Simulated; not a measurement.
# Gd4N2O6Al2, RPBE: a self-consistent calculation at fixed positions

Program: an electronic-structure code (development build), plane waves with its own PAW datasets. The cell is a slab in vacuum. It was generated, and needn't be a real material.

## Input

Lengths are in Å, energies in eV and positions fractional. Keys for the starting density, mixing and convergence are left out.

```yaml
crystal:
  lattice:
    - [6.861602, 0.0, 0.0]
    - [-1.027714, -3.599918, 0.0]
    - [0.0, 0.0, 14.98899]
  atoms:
    - { symbol: Gd, position: [0.341206, 0.665755, 0.062819] }
    - { symbol: Gd, position: [0.506973, 0.749511, 0.301562] }
    - { symbol: "N", position: [0.449923, 0.224006, 0.180924] }
    - { symbol: "N", position: [0.624951, 0.329235, 0.410396] }
    - { symbol: O, position: [0.150964, 0.569647, 0.21749] }
    - { symbol: O, position: [0.31845, 0.656919, 0.455476] }
    - { symbol: O, position: [0.08636, 0.038826, 0.099128] }
    - { symbol: O, position: [0.239785, 0.092716, 0.331406] }
    - { symbol: Al, position: [0.155541, 0.064295, 0.221444] }
    - { symbol: Al, position: [0.305832, 0.16715, 0.457752] }
    - { symbol: O, position: [0.678034, 0.854054, 0.022052] }
    - { symbol: O, position: [0.834601, 0.889687, 0.261394] }
    - { symbol: Gd, position: [0.834375, 0.417982, 0.13044] }
    - { symbol: Gd, position: [0.975945, 0.466577, 0.370054] }
kpoints:
  mp_grid: { grid: [3, 5, 1], shift: [0.0, 0.5, 0.0] }
magnetization:
  spin_polarized: false
scf:
  occupations: { method: fermi_dirac, width: 0.0107 }
  lower_state_search: "off"
hamiltonian:
  pseudopotentials: { kind: paw }
  xc: rpbe
basis:
  ecutwfc: 420
```

## Result

- Free energy: -42623.6091 eV per cell, -3044.5435 eV per atom (its zero depends on the PAW datasets)
- Energy extrapolated to zero smearing: -42623.5972 eV per cell
- Valence electrons: 124
- k-points at the start of the run: 8
- Spin: not polarised

Electrons near each atom are the smooth valence density's integral over a sphere (radii in Å: Gd 1.40, N 1.02, O 0.95, Al 1.40). The spheres may overlap, only waves up to 11 Å⁻¹ are summed, and the values aren't ionic charges.

| Atom | Electrons |
|---|---|
| Gd 1 | 15.77 |
| Gd 2 | 15.81 |
| N 3 | 4.71 |
| N 4 | 4.59 |
| O 5 | 5.82 |
| O 6 | 5.70 |
| O 7 | 5.68 |
| O 8 | 5.82 |
| Al 9 | 4.10 |
| Al 10 | 2.82 |
| O 11 | 5.48 |
| O 12 | 5.64 |
| Gd 13 | 15.69 |
| Gd 14 | 15.82 |

Long-wave Fourier components of the smooth valence density, as its integral over the cell times exp(-iG·r), in electrons:

| h k l | d, Å | Re | Im |
|---|---|---|---|
| 0 0 1 | 14.989 | 9.15 | -82.4 |
| 0 0 2 | 7.495 | -6.61 | -1.28 |
| 1 0 0 | 6.598 | -1.71 | -6.34 |
| 1 0 1 | 6.039 | -3.68 | 0.38 |
| 1 0 -1 | 6.039 | -0.22 | 4.92 |
| 0 0 3 | 4.996 | 14.6 | -28.0 |
| 1 0 2 | 4.952 | -3.10 | -7.40 |
| 1 0 -2 | 4.952 | -4.96 | -3.35 |
| 1 0 3 | 3.983 | -11.6 | -8.35 |
| 1 0 -3 | 3.983 | -3.80 | 5.52 |
| 0 0 4 | 3.747 | -15.0 | -19.1 |
| 1 -1 0 | 3.603 | -18.8 | 16.2 |
| 0 1 0 | 3.600 | -19.8 | 15.2 |
| 1 -1 1 | 3.503 | 9.75 | 16.4 |

A later search on this cell and these settings reached a state 1.0 meV per atom lower, so the state above isn't the ground state.
